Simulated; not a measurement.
# Cu4Co2Zr2Pb, BLYP: a self-consistent calculation at fixed positions

Program: an electronic-structure code (development build), plane waves with its own PAW datasets. The cell is a crystal's, with a point defect. It was generated, and needn't be a real material.

## Input

Lengths are in Å, energies in eV and positions fractional. Keys for the starting density, mixing and convergence are left out.

```yaml
crystal:
  lattice:
    - [3.19305, 5.45268, -0.023163]
    - [-3.221647, 5.46919, -0.026357]
    - [0.001995, -0.017858, 4.003386]
  atoms:
    - { symbol: Cu, position: [0.979154, 0.014219, 0.487806] }
    - { symbol: Cu, position: [0.255067, 0.733139, 0.967232] }
    - { symbol: Cu, position: [0.747754, 0.998566, 0.97662] }
    - { symbol: Cu, position: [0.995943, 0.249468, 0.04457] }
    - { symbol: Co, position: [0.331004, 0.334274, 0.01409] }
    - { symbol: Co, position: [0.665921, 0.657216, 0.02779] }
    - { symbol: Zr, position: [0.564097, 0.416781, 0.489446] }
    - { symbol: Pb, position: [0.428096, 0.997258, 0.510334] }
    - { symbol: Zr, position: [0.983305, 0.613591, 0.544235] }
kpoints:
  mp_grid: { grid: [3, 3, 5], shift: [0.5, 0.5, 0.5] }
magnetization:
  spin_polarized: false
scf:
  occupations: { method: fermi_dirac }
  lower_state_search: "off"
hamiltonian:
  pseudopotentials: { kind: paw }
  xc: blyp
basis:
  ecutwfc: 420
```

## Result

- Free energy: -57132.6736 eV per cell, -6348.0748 eV per atom (its zero depends on the PAW datasets)
- Energy extrapolated to zero smearing: -57132.5676 eV per cell
- Valence electrons: 148
- k-points at the start of the run: 23
- Spin: not polarised

Electrons near each atom are the smooth valence density's integral over a sphere (radii in Å: Cu 1.40, Co 1.39, Zr 1.40, Pb 1.40). The spheres may overlap, only waves up to 11 Å⁻¹ are summed, and the values aren't ionic charges.

| Atom | Electrons |
|---|---|
| Cu 1 | 18.82 |
| Cu 2 | 18.72 |
| Cu 3 | 18.76 |
| Cu 4 | 18.63 |
| Co 5 | 16.86 |
| Co 6 | 16.84 |
| Zr 7 | 10.10 |
| Pb 8 | 12.23 |
| Zr 9 | 10.06 |

Long-wave Fourier components of the smooth valence density, as its integral over the cell times exp(-iG·r), in electrons:

| h k l | d, Å | Re | Im |
|---|---|---|---|
| 0 1 0 | 5.544 | 12.6 | -0.26 |
| 1 0 0 | 5.519 | 9.06 | 2.35 |
| 1 1 0 | 5.461 | 11.7 | 2.91 |
| 0 0 1 | 4.003 | 34.8 | -1.53 |
| 0 1 -1 | 3.254 | -5.37 | -1.97 |
| 1 0 -1 | 3.246 | -9.27 | 0.74 |
| 1 1 -1 | 3.243 | 1.67 | -1.08 |
| 0 1 1 | 3.237 | -21.1 | 2.32 |
| 1 0 1 | 3.235 | -4.63 | -3.34 |
| 1 1 1 | 3.215 | -15.0 | 0.98 |
| 1 -1 0 | 3.207 | 17.8 | 21.8 |
| 1 2 0 | 3.173 | 12.3 | 16.5 |
| 2 1 0 | 3.159 | 20.5 | -15.6 |
| 0 2 0 | 2.772 | -0.19 | -6.28 |

This state isn't known to be the ground state.
